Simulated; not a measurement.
# Ba3P2O7H, PBE: a self-consistent calculation at fixed positions

Program: an electronic-structure code (development build), plane waves with its own PAW datasets. The cell is a crystal's, with a point defect. It was generated, and needn't be a real material.

## Input

Lengths are in Å, energies in eV and positions fractional. Keys for the starting density, mixing and convergence are left out.

```yaml
crystal:
  lattice:
    - [5.555155, -0.057939, 0.003092]
    - [-2.827754, 4.849492, -0.003894]
    - [-2.790441, 1.632425, 6.842998]
  atoms:
    - { symbol: Ba, position: [0.975564, 0.985578, 0.987995] }
    - { symbol: Ba, position: [0.205289, 0.794449, 0.622668] }
    - { symbol: Ba, position: [0.78403, 0.215659, 0.377773] }
    - { symbol: P, position: [0.392819, 0.60349, 0.206689] }
    - { symbol: P, position: [0.605331, 0.408047, 0.773909] }
    - { symbol: O, position: [0.343915, 0.669054, 0.021412] }
    - { symbol: O, position: [0.666735, 0.338236, 0.98402] }
    - { symbol: O, position: [0.27691, 0.710154, 0.303043] }
    - { symbol: H, position: [0.284337, 0.252292, 0.322791] }
    - { symbol: O, position: [0.746111, 0.717411, 0.314676] }
    - { symbol: O, position: [0.718055, 0.299707, 0.669602] }
    - { symbol: O, position: [0.261888, 0.27484, 0.706013] }
    - { symbol: O, position: [0.729003, 0.751051, 0.700531] }
kpoints:
  mp_grid: { grid: [4, 4, 3], shift: [0.5, 0.5, 0.5] }
magnetization:
  spin_polarized: false
scf:
  occupations: { method: fermi_dirac, width: 0.1108 }
  lower_state_search: "off"
hamiltonian:
  pseudopotentials: { kind: paw }
  xc: pbe
basis:
  ecutwfc: 420
```

## Result

- Free energy: -23357.6433 eV per cell, -1796.7418 eV per atom (its zero depends on the PAW datasets)
- Energy extrapolated to zero smearing: -23357.5730 eV per cell
- Valence electrons: 83
- k-points at the start of the run: 24
- Spin: not polarised

Electrons near each atom are the smooth valence density's integral over a sphere (radii in Å: Ba 1.40, P 1.39, O 0.95, H 0.66). The spheres may overlap, only waves up to 11 Å⁻¹ are summed, and the values aren't ionic charges.

| Atom | Electrons |
|---|---|
| Ba 1 | 7.40 |
| Ba 2 | 7.45 |
| Ba 3 | 7.44 |
| P 4 | 9.58 |
| P 5 | 9.56 |
| O 6 | 6.21 |
| O 7 | 5.99 |
| O 8 | 5.89 |
| H 9 | 0.66 |
| O 10 | 5.76 |
| O 11 | 5.86 |
| O 12 | 5.84 |
| O 13 | 5.84 |

Long-wave Fourier components of the smooth valence density, as its integral over the cell times exp(-iG·r), in electrons:

| h k l | d, Å | Re | Im |
|---|---|---|---|
| 0 0 1 | 6.845 | -1.22 | 4.89 |
| 1 -1 -1 | 4.725 | -5.52 | -4.20 |
| 0 1 0 | 4.693 | -6.25 | 5.37 |
| 1 0 0 | 4.646 | -4.83 | 5.58 |
| 1 -1 0 | 4.393 | -0.45 | -0.58 |
| 0 1 1 | 4.361 | 8.96 | 0.49 |
| 1 0 -1 | 4.325 | 0.52 | -1.81 |
| 1 -1 -2 | 3.526 | -5.16 | -0.21 |
| 0 1 -1 | 3.516 | -10.8 | -0.89 |
| 1 0 1 | 3.495 | -4.36 | -1.97 |
| 0 0 2 | 3.423 | -8.11 | -2.41 |
| 1 -1 1 | 3.138 | 11.4 | 6.45 |
| 0 1 2 | 3.125 | 5.52 | -2.44 |
| 1 0 -2 | 3.112 | 9.08 | -1.99 |

This state isn't known to be the ground state.
